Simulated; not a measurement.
# Tl2Pd6Sr4, PBE: a self-consistent calculation at fixed positions

Program: an electronic-structure code (development build), plane waves with its own PAW datasets. The cell is a known structure type with other elements put in, then strained and with its atoms displaced. It was generated, and needn't be a real material.

## Input

Lengths are in Å, energies in eV and positions fractional. Keys for the starting density, mixing and convergence are left out.

```yaml
crystal:
  lattice:
    - [5.357592, 0.007288, 0.006046]
    - [0.00868, 6.377587, -0.054491]
    - [0.009662, -0.073108, 8.585079]
  atoms:
    - { symbol: Tl, position: [0.235484, 0.501702, 0.575161] }
    - { symbol: Tl, position: [0.751197, 0.494597, 0.418689] }
    - { symbol: Pd, position: [0.205717, 0.222727, 0.767422] }
    - { symbol: Pd, position: [0.247607, 0.80434, 0.786151] }
    - { symbol: Pd, position: [0.758122, 0.810147, 0.222097] }
    - { symbol: Pd, position: [0.740895, 0.203948, 0.212747] }
    - { symbol: Pd, position: [0.975239, 0.997623, 0.000167] }
    - { symbol: Pd, position: [0.526851, 0.989288, 0.995926] }
    - { symbol: Sr, position: [0.256159, 0.981685, 0.380213] }
    - { symbol: Sr, position: [0.729438, 0.993705, 0.613428] }
    - { symbol: Sr, position: [0.233635, 0.488041, 0.137887] }
    - { symbol: Sr, position: [0.719934, 0.463922, 0.873212] }
kpoints:
  mp_grid: { grid: [4, 3, 2], shift: [0.5, 0.0, 0.0] }
magnetization:
  spin_polarized: false
scf:
  occupations: { method: fermi_dirac }
  lower_state_search: "off"
hamiltonian:
  pseudopotentials: { kind: paw }
  xc: pbe
basis:
  ecutwfc: 420
```

## Result

- Free energy: -78906.2421 eV per cell, -6575.5202 eV per atom (its zero depends on the PAW datasets)
- Energy extrapolated to zero smearing: -78906.1350 eV per cell
- Valence electrons: 174
- k-points at the start of the run: 12
- Spin: not polarised

Electrons near each atom are the smooth valence density's integral over a sphere (radii in Å: Tl 1.40, Pd 1.40, Sr 1.40). The spheres may overlap, only waves up to 11 Å⁻¹ are summed, and the values aren't ionic charges.

| Atom | Electrons |
|---|---|
| Tl 1 | 11.50 |
| Tl 2 | 11.46 |
| Pd 3 | 17.36 |
| Pd 4 | 17.32 |
| Pd 5 | 17.43 |
| Pd 6 | 17.48 |
| Pd 7 | 17.43 |
| Pd 8 | 17.40 |
| Sr 9 | 8.04 |
| Sr 10 | 8.04 |
| Sr 11 | 8.01 |
| Sr 12 | 8.02 |

Long-wave Fourier components of the smooth valence density, as its integral over the cell times exp(-iG·r), in electrons:

| h k l | d, Å | Re | Im |
|---|---|---|---|
| 0 0 1 | 8.584 | 24.4 | -0.47 |
| 0 1 0 | 6.377 | 29.3 | -1.27 |
| 1 0 0 | 5.358 | 3.62 | 5.48 |
| 0 1 -1 | 5.161 | 30.5 | 1.05 |
| 0 1 1 | 5.078 | 33.5 | -1.41 |
| 1 0 1 | 4.550 | 47.9 | 8.67 |
| 1 0 -1 | 4.540 | -47.8 | 3.67 |
| 0 0 2 | 4.292 | -14.3 | -0.73 |
| 1 1 0 | 4.108 | 1.31 | 4.14 |
| 1 -1 0 | 4.096 | -2.53 | 9.68 |
| 1 1 -1 | 3.719 | -8.42 | 2.98 |
| 1 -1 1 | 3.716 | 3.02 | 5.84 |
| 1 1 1 | 3.692 | 16.4 | 4.61 |
| 1 -1 -1 | 3.679 | -3.27 | 4.10 |

This state isn't known to be the ground state.
